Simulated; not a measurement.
# GeLa2Pd2, PBE: a self-consistent calculation at fixed positions

Program: an electronic-structure code (development build), plane waves with its own PAW datasets. The cell is a known structure type with other elements put in, at an estimated volume. It was generated, and needn't be a real material.

## Input

Lengths are in Å, energies in eV and positions fractional. Keys for the starting density, mixing and convergence are left out.

```yaml
crystal:
  lattice:
    - [1.975929, -3.422406, 0.0]
    - [-1.975929, 1.140799, 9.615156]
    - [-1.975929, -3.422406, 0.0]
  atoms:
    - { symbol: Ge, position: [0.0, 0.0, 0.0] }
    - { symbol: La, position: [0.77032, 0.15558, 0.61484] }
    - { symbol: La, position: [0.22968, 0.84442, 0.38516] }
    - { symbol: Pd, position: [0.5639, 0.34575, 0.21805], spin: 1, spin_axis: [-0.92166, -0.19767, 0.33388] }
    - { symbol: Pd, position: [0.4361, 0.65425, 0.78195], spin: 1, spin_axis: [-0.20968, -0.72273, -0.65856] }
kpoints:
  mp_grid: { grid: [5, 2, 5], shift: [0.5, 0.0, 0.0] }
magnetization:
  noncollinear: true
  spin_orbit: false
scf:
  occupations: { method: gaussian, width: 0.2898 }
hamiltonian:
  pseudopotentials: { kind: paw }
  xc: pbe
basis:
  ecutwfc: 420
```

## Result

- Free energy: -30739.9071 eV per cell, -6147.9814 eV per atom (its zero depends on the PAW datasets)
- Energy extrapolated to zero smearing: -30739.8302 eV per cell
- Valence electrons: 72
- k-points at the start of the run: 18
- Spin: spinor wavefunctions, with every site's spin moment under 0.01 μB

Electrons near each atom are the smooth valence density's integral over a sphere (radii in Å: Ge 1.40, La 1.40, Pd 1.40). The spheres may overlap, only waves up to 11 Å⁻¹ are summed, and the values aren't ionic charges.

| Atom | Electrons |
|---|---|
| Ge 1 | 13.57 |
| La 2 | 8.50 |
| La 3 | 8.50 |
| Pd 4 | 17.06 |
| Pd 5 | 17.06 |

Long-wave Fourier components of the smooth valence density, as its integral over the cell times exp(-iG·r), in electrons:

| h k l | d, Å | Re | Im |
|---|---|---|---|
| 0 1 0 | 9.615 | 4.94 | 0.00 |
| 0 2 0 | 4.808 | -4.17 | 0.00 |
| 1 -1 0 | 3.399 | 8.17 | 0.00 |
| 0 0 1 | 3.399 | 8.18 | 0.00 |
| 1 0 1 | 3.399 | 8.18 | 0.00 |
| 1 0 0 | 3.330 | -11.6 | 0.00 |
| 0 1 1 | 3.330 | -11.6 | 0.00 |
| 1 -1 1 | 3.330 | -11.6 | 0.00 |
| 0 3 0 | 3.205 | 25.3 | 0.00 |
| 1 -2 0 | 3.092 | 18.4 | 0.00 |
| 0 1 -1 | 3.092 | 18.4 | 0.00 |
| 1 1 1 | 3.092 | 18.4 | 0.00 |
| 1 1 0 | 2.943 | 35.9 | 0.00 |
| 0 2 1 | 2.943 | 35.9 | 0.00 |

This state isn't known to be the ground state.
